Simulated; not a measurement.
# Mn4As2, r2SCAN: a self-consistent calculation at fixed positions

Program: an electronic-structure code (development build), plane waves with its own PAW datasets. The cell is a crystal's, with a point defect. It was generated, and needn't be a real material.

## Input

Lengths are in Å, energies in eV and positions fractional. Keys for the starting density, mixing and convergence are left out.

```yaml
crystal:
  lattice:
    - [3.673717, 0.011568, -0.001367]
    - [0.011568, 3.775545, 0.026272]
    - [-0.00238, 0.04576, 6.534125]
  atoms:
    - { symbol: Mn, position: [0.036989, 0.505899, 0.350505] }
    - { symbol: Mn, position: [0.486869, 0.98889, 0.617438] }
    - { symbol: Mn, position: [0.995803, 0.029135, 0.994308] }
    - { symbol: As, position: [0.480694, 0.473883, 0.996116] }
    - { symbol: As, position: [0.984465, 0.518497, 0.704082] }
    - { symbol: Mn, position: [0.47785, 0.001748, 0.271532] }
kpoints:
  mp_grid: { grid: [5, 5, 3], shift: [0.0, 0.5, 0.5] }
magnetization:
  spin_polarized: false
scf:
  occupations: { method: fermi_dirac }
  lower_state_search: "off"
hamiltonian:
  pseudopotentials: { kind: paw }
  xc: r2scan
basis:
  ecutwfc: 500
```

## Result

- Free energy: -25338.7260 eV per cell, -4223.1210 eV per atom (its zero depends on the PAW datasets)
- Energy extrapolated to zero smearing: -25338.5347 eV per cell
- Valence electrons: 90
- k-points at the start of the run: 38
- Spin: not polarised

Electrons near each atom are the smooth valence density's integral over a sphere (radii in Å: Mn 1.40, As 1.40). The spheres may overlap, only waves up to 11 Å⁻¹ are summed, and the values aren't ionic charges.

| Atom | Electrons |
|---|---|
| Mn 1 | 14.40 |
| Mn 2 | 14.39 |
| Mn 3 | 14.60 |
| As 4 | 14.28 |
| As 5 | 14.34 |
| Mn 6 | 14.69 |

Long-wave Fourier components of the smooth valence density, as its integral over the cell times exp(-iG·r), in electrons:

| h k l | d, Å | Re | Im |
|---|---|---|---|
| 0 0 1 | 6.534 | 3.26 | -1.69 |
| 0 1 0 | 3.775 | 0.73 | -1.57 |
| 1 0 0 | 3.674 | -0.08 | -5.24 |
| 0 1 1 | 3.289 | -1.18 | -9.66 |
| 0 0 2 | 3.267 | -0.07 | -2.03 |
| 0 1 -1 | 3.249 | 1.62 | -0.24 |
| 1 0 -1 | 3.203 | 4.63 | -3.92 |
| 1 0 1 | 3.201 | -3.15 | 6.08 |
| 1 1 0 | 2.641 | -19.0 | 1.07 |
| 1 -1 0 | 2.625 | -18.6 | -0.02 |
| 0 1 2 | 2.488 | 3.59 | -14.3 |
| 1 1 1 | 2.456 | 34.2 | 2.76 |
| 0 1 -2 | 2.453 | 1.36 | 6.31 |
| 1 -1 -1 | 2.444 | 31.0 | -1.00 |

This state isn't known to be the ground state.
